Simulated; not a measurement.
# Sr2S2Sc8, r2SCAN: a self-consistent calculation at fixed positions

Program: an electronic-structure code (development build), plane waves with its own PAW datasets. The cell is a known structure type with other elements put in, at an estimated volume. It was generated, and needn't be a real material.

## Input

Lengths are in Å, energies in eV and positions fractional. Keys for the starting density, mixing and convergence are left out.

```yaml
crystal:
  lattice:
    - [0.0, 6.495949, 0.0]
    - [6.495949, 0.0, 0.0]
    - [3.247975, 3.247975, -7.239767]
  atoms:
    - { symbol: Sr, position: [0.875, 0.625, 0.75] }
    - { symbol: Sr, position: [0.125, 0.375, 0.25] }
    - { symbol: S, position: [0.375, 0.125, 0.75] }
    - { symbol: S, position: [0.625, 0.875, 0.25] }
    - { symbol: Sc, position: [0.1579, 0.2806, 0.9134] }
    - { symbol: Sc, position: [0.7806, 0.9287, 0.4134] }
    - { symbol: Sc, position: [0.4287, 0.806, 0.9134] }
    - { symbol: Sc, position: [0.306, 0.6579, 0.4134] }
    - { symbol: Sc, position: [0.8421, 0.7194, 0.0866] }
    - { symbol: Sc, position: [0.2194, 0.0713, 0.5866] }
    - { symbol: Sc, position: [0.5713, 0.194, 0.0866] }
    - { symbol: Sc, position: [0.694, 0.3421, 0.5866] }
kpoints:
  mp_grid: { grid: [3, 3, 3], shift: [0.0, 0.0, 0.0] }
magnetization:
  spin_polarized: false
scf:
  occupations: { method: fermi_dirac }
  lower_state_search: "off"
hamiltonian:
  pseudopotentials: { kind: paw }
  xc: r2scan
basis:
  ecutwfc: 500
```

## Result

- Free energy: -26040.5580 eV per cell, -2170.0465 eV per atom (its zero depends on the PAW datasets)
- Energy extrapolated to zero smearing: -26040.3416 eV per cell
- Valence electrons: 120
- k-points at the start of the run: 6
- Spin: not polarised

Electrons near each atom are the smooth valence density's integral over a sphere (radii in Å: Sr 1.40, S 1.32, Sc 1.40). The spheres may overlap, only waves up to 11 Å⁻¹ are summed, and the values aren't ionic charges.

| Atom | Electrons |
|---|---|
| Sr 1 | 8.26 |
| Sr 2 | 8.26 |
| S 3 | 6.27 |
| S 4 | 6.27 |
| Sc 5 | 9.73 |
| Sc 6 | 9.73 |
| Sc 7 | 9.73 |
| Sc 8 | 9.73 |
| Sc 9 | 9.73 |
| Sc 10 | 9.73 |
| Sc 11 | 9.73 |
| Sc 12 | 9.73 |

Long-wave Fourier components of the smooth valence density, as its integral over the cell times exp(-iG·r), in electrons:

| h k l | d, Å | Re | Im |
|---|---|---|---|
| 1 0 0 | 5.927 | -5.17 | 0.00 |
| 0 1 0 | 5.927 | 5.17 | 0.00 |
| 0 1 1 | 5.927 | 5.17 | 0.00 |
| 1 0 1 | 5.927 | 5.17 | 0.00 |
| 1 1 0 | 3.879 | -20.8 | 0.00 |
| 1 1 2 | 3.879 | 20.8 | 0.00 |
| 1 -1 -1 | 3.879 | -20.8 | 0.00 |
| 1 -1 1 | 3.879 | 20.8 | 0.00 |
| 0 1 2 | 3.874 | -9.98 | 0.00 |
| 1 0 2 | 3.874 | 9.98 | 0.00 |
| 1 0 -1 | 3.874 | -9.98 | 0.00 |
| 0 1 -1 | 3.874 | -9.98 | 0.00 |
| 0 0 2 | 3.620 | 8.66 | 0.00 |
| 0 2 1 | 3.248 | -13.5 | 0.00 |

This state isn't known to be the ground state.
